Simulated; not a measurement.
# CeB2Rh2, PBEsol +U with spin-orbit coupling: a self-consistent calculation at fixed positions

Program: an electronic-structure code (development build), plane waves with its own PAW datasets. The cell is a known structure type with other elements put in, then strained and with its atoms displaced. It was generated, and needn't be a real material.

## Input

Lengths are in Å, energies in eV and positions fractional. Keys for the starting density, mixing and convergence are left out.

```yaml
crystal:
  lattice:
    - [-0.01733, 3.786145, -0.012437]
    - [3.730725, -0.01733, -0.003217]
    - [1.860656, 1.89971, -4.706517]
  atoms:
    - { symbol: Ce, position: [0.997802, 0.934276, 0.994949] }
    - { symbol: B, position: [0.390761, 0.36388, 0.226793] }
    - { symbol: B, position: [0.607696, 0.614444, 0.747805] }
    - { symbol: Rh, position: [0.70895, 0.266437, 0.51295] }
    - { symbol: Rh, position: [0.227967, 0.750608, 0.476239] }
kpoints:
  mp_grid: { grid: [5, 5, 4], shift: [0.0, 0.0, 0.0] }
magnetization:
  noncollinear: true
  spin_orbit: true
scf:
  occupations: { method: fermi_dirac }
hamiltonian:
  pseudopotentials: { kind: paw_fr }
  xc: pbesol
  hubbard:
    projectors: all-electron-ortho-atomic
    sites: [{ species: Ce, l: f, u_eff: 1.43 }]
basis:
  ecutwfc: 420
```

## Result

- Free energy: -19478.8868 eV per cell, -3895.7774 eV per atom (its zero depends on the PAW datasets)
- Energy extrapolated to zero smearing: -19478.8118 eV per cell
- Valence electrons: 52
- k-points at the start of the run: 51
- Spin: spinor wavefunctions, with every site's spin moment under 0.01 μB

Electrons near each atom are the smooth valence density's integral over a sphere (radii in Å: Ce 1.40, B 1.15, Rh 1.40). The spheres may overlap, only waves up to 11 Å⁻¹ are summed, and the values aren't ionic charges.

| Atom | Electrons |
|---|---|
| Ce 1 | 9.48 |
| B 2 | 2.81 |
| B 3 | 2.89 |
| Rh 4 | 16.77 |
| Rh 5 | 16.73 |

Eigenvalues of the Hubbard occupation matrices (spin and orbital together):

- Ce 1 4f: 0.03 0.03 0.04 0.04 0.04 0.04 0.05 0.05 0.09 0.09 0.10 0.10 0.12 0.12

Long-wave Fourier components of the smooth valence density, as its integral over the cell times exp(-iG·r), in electrons:

| h k l | d, Å | Re | Im |
|---|---|---|---|
| 0 0 1 | 4.699 | -19.5 | -0.67 |
| 1 0 1 | 3.520 | 2.20 | -0.24 |
| 1 0 0 | 3.504 | 1.73 | -0.22 |
| 0 1 1 | 3.469 | 6.61 | 2.04 |
| 0 1 0 | 3.465 | 1.69 | 2.22 |
| 1 -1 0 | 2.670 | -13.0 | -6.34 |
| 1 1 1 | 2.645 | -13.3 | -1.48 |
| 1 0 2 | 2.421 | 6.82 | 1.19 |
| 1 0 -1 | 2.406 | 6.68 | 0.38 |
| 0 1 2 | 2.401 | -1.29 | 1.43 |
| 0 1 -1 | 2.397 | 2.53 | 1.12 |
| 0 0 2 | 2.349 | 17.0 | 0.98 |
| 1 -1 1 | 2.325 | 18.0 | 3.76 |
| 1 -1 -1 | 2.318 | 18.0 | 2.39 |

A later search on this cell and these settings reached a lower state, so the state above isn't the ground state. An open f shell has many self-consistent states, and a run often ends in a higher one.
